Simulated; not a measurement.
# Y2O4Cu2, a composed functional: a self-consistent calculation at fixed positions

Program: an electronic-structure code (development build), plane waves with its own PAW datasets. The cell matches entry 1531596 of the Crystallography Open Database, at 0.962 times its volume per atom.

## Input

Lengths are in Å, energies in eV and positions fractional. Keys for the starting density, mixing and convergence are left out.

```yaml
crystal:
  lattice:
    - [3.49372058, 0.0, 0.0]
    - [-1.74686029, 3.02564673, 0.0]
    - [0.0, 0.0, 11.25805968]
  atoms:
    - { symbol: "Y", position: [0.0, 0.0, 0.0] }
    - { symbol: "Y", position: [0.0, 0.0, 0.5] }
    - { symbol: O, position: [0.3333, 0.6667, 0.0905] }
    - { symbol: O, position: [0.6666, 0.3333, 0.5905] }
    - { symbol: O, position: [0.3333, 0.6667, 0.4095] }
    - { symbol: O, position: [0.6667, 0.3334, 0.9095] }
    - { symbol: Cu, position: [0.3333, 0.6667, 0.25] }
    - { symbol: Cu, position: [0.6666, 0.3333, 0.75] }
kpoints:
  mp_grid: { grid: [4, 4, 1], shift: [0, 0, 0] }
magnetization:
  spin_polarized: false
scf:
  occupations: { method: fermi_dirac, width: 0.1162 }
hamiltonian:
  pseudopotentials: { kind: paw }
  xc:
    exchange: pbe
    correlation: pbe
    exx: { coeff: 0.162, omega: 0.243 }
basis:
  ecutwfc: 420
```

## Result

The hybrid ran on the mesh above. Its free energy and density were then corrected to a 6×6×2 mesh, by adding the change that a PBE run showed between the two meshes.

- Free energy: -23228.2813 eV per cell, -2903.5352 eV per atom (its zero depends on the PAW datasets)
- Valence electrons: 84
- k-points at the start of the run: 10
- Spin: not polarised

Electrons near each atom are the smooth valence density's integral over a sphere (radii in Å: Y 1.40, O 0.95, Cu 1.40). The spheres may overlap, only waves up to 11 Å⁻¹ are summed, and the values aren't ionic charges.

| Atom | Electrons |
|---|---|
| Y 1 | 9.07 |
| Y 2 | 9.07 |
| O 3 | 5.81 |
| O 4 | 5.81 |
| O 5 | 5.81 |
| O 6 | 5.81 |
| Cu 7 | 19.15 |
| Cu 8 | 19.15 |

Long-wave Fourier components of the smooth valence density, as its integral over the cell times exp(-iG·r), in electrons:

| h k l | d, Å | Re | Im |
|---|---|---|---|
| 0 0 2 | 5.629 | -8.40 | 0.00 |
| 1 0 0 | 3.026 | -13.2 | -0.01 |
| 1 -1 0 | 3.026 | -13.2 | -0.01 |
| 0 1 0 | 3.026 | -13.2 | 0.00 |
| 1 0 1 | 2.922 | -33.2 | -0.01 |
| 1 0 -1 | 2.922 | 33.2 | 0.01 |
| 1 -1 1 | 2.922 | 33.2 | 0.01 |
| 1 -1 -1 | 2.922 | -33.2 | -0.01 |
| 0 1 1 | 2.922 | 33.2 | 0.00 |
| 0 1 -1 | 2.922 | -33.2 | 0.00 |
| 0 0 4 | 2.814 | 27.1 | 0.00 |
| 1 0 2 | 2.665 | 19.4 | 0.01 |
| 1 0 -2 | 2.665 | 19.4 | 0.00 |
| 1 -1 2 | 2.665 | 19.4 | 0.00 |

This state isn't known to be the ground state.
